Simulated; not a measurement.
# Sr2S2, r2SCAN: a self-consistent calculation at fixed positions

Program: an electronic-structure code (development build), plane waves with its own PAW datasets. The cell is strained, with displaced atoms. It was generated, and needn't be a real material.

## Input

Lengths are in Å, energies in eV and positions fractional. Keys for the starting density, mixing and convergence are left out.

```yaml
crystal:
  lattice:
    - [-3.026185, 6.133855, 3.041246]
    - [3.048656, 0.000502, 3.062713]
    - [3.039222, 3.068478, 0.009936]
  atoms:
    - { symbol: Sr, position: [0.987432, 0.001682, 0.024214] }
    - { symbol: Sr, position: [0.520082, 0.500522, 0.950836] }
    - { symbol: S, position: [0.26602, 0.741239, 0.491881] }
    - { symbol: S, position: [0.74225, 0.269072, 0.472027] }
kpoints:
  mp_grid: { grid: [3, 5, 5], shift: [0.0, 0.0, 0.5] }
magnetization:
  spin_polarized: false
scf:
  occupations: { method: fermi_dirac, width: 0.1194 }
  lower_state_search: "off"
hamiltonian:
  pseudopotentials: { kind: paw }
  xc: r2scan
basis:
  ecutwfc: 500
```

## Result

- Free energy: -8931.4582 eV per cell, -2232.8646 eV per atom (its zero depends on the PAW datasets)
- Energy extrapolated to zero smearing: -8931.4582 eV per cell
- Valence electrons: 32
- k-points at the start of the run: 38
- Spin: not polarised

Electrons near each atom are the smooth valence density's integral over a sphere (radii in Å: Sr 1.40, S 1.32). The spheres may overlap, only waves up to 11 Å⁻¹ are summed, and the values aren't ionic charges.

| Atom | Electrons |
|---|---|
| Sr 1 | 7.99 |
| Sr 2 | 8.03 |
| S 3 | 5.33 |
| S 4 | 5.42 |

Long-wave Fourier components of the smooth valence density, as the integral over the cell of the density times exp(-iG·r), in electrons:

| h k l | d, Å | Re | Im |
|---|---|---|---|
| 1 0 0 | 7.032 | -0.79 | 1.64 |
| 1 0 1 | 3.693 | 1.09 | -1.39 |
| 0 1 0 | 3.688 | -0.68 | -0.04 |
| 0 1 1 | 3.676 | 0.35 | -2.60 |
| 1 1 1 | 3.533 | 3.95 | 0.14 |
| 1 -1 0 | 3.533 | 4.06 | -0.23 |
| 0 0 1 | 3.518 | 3.77 | 0.05 |
| 2 0 0 | 3.516 | 3.87 | -0.15 |
| 2 0 1 | 3.068 | 15.0 | 0.64 |
| 1 1 0 | 3.052 | 15.0 | -0.62 |
| 1 -1 -1 | 3.038 | 14.3 | -1.43 |
| 2 1 1 | 2.810 | 0.57 | -0.26 |
| 2 -1 0 | 2.804 | 1.15 | 1.74 |
| 1 0 -1 | 2.787 | 0.31 | 2.76 |

This state isn't known to be the ground state.
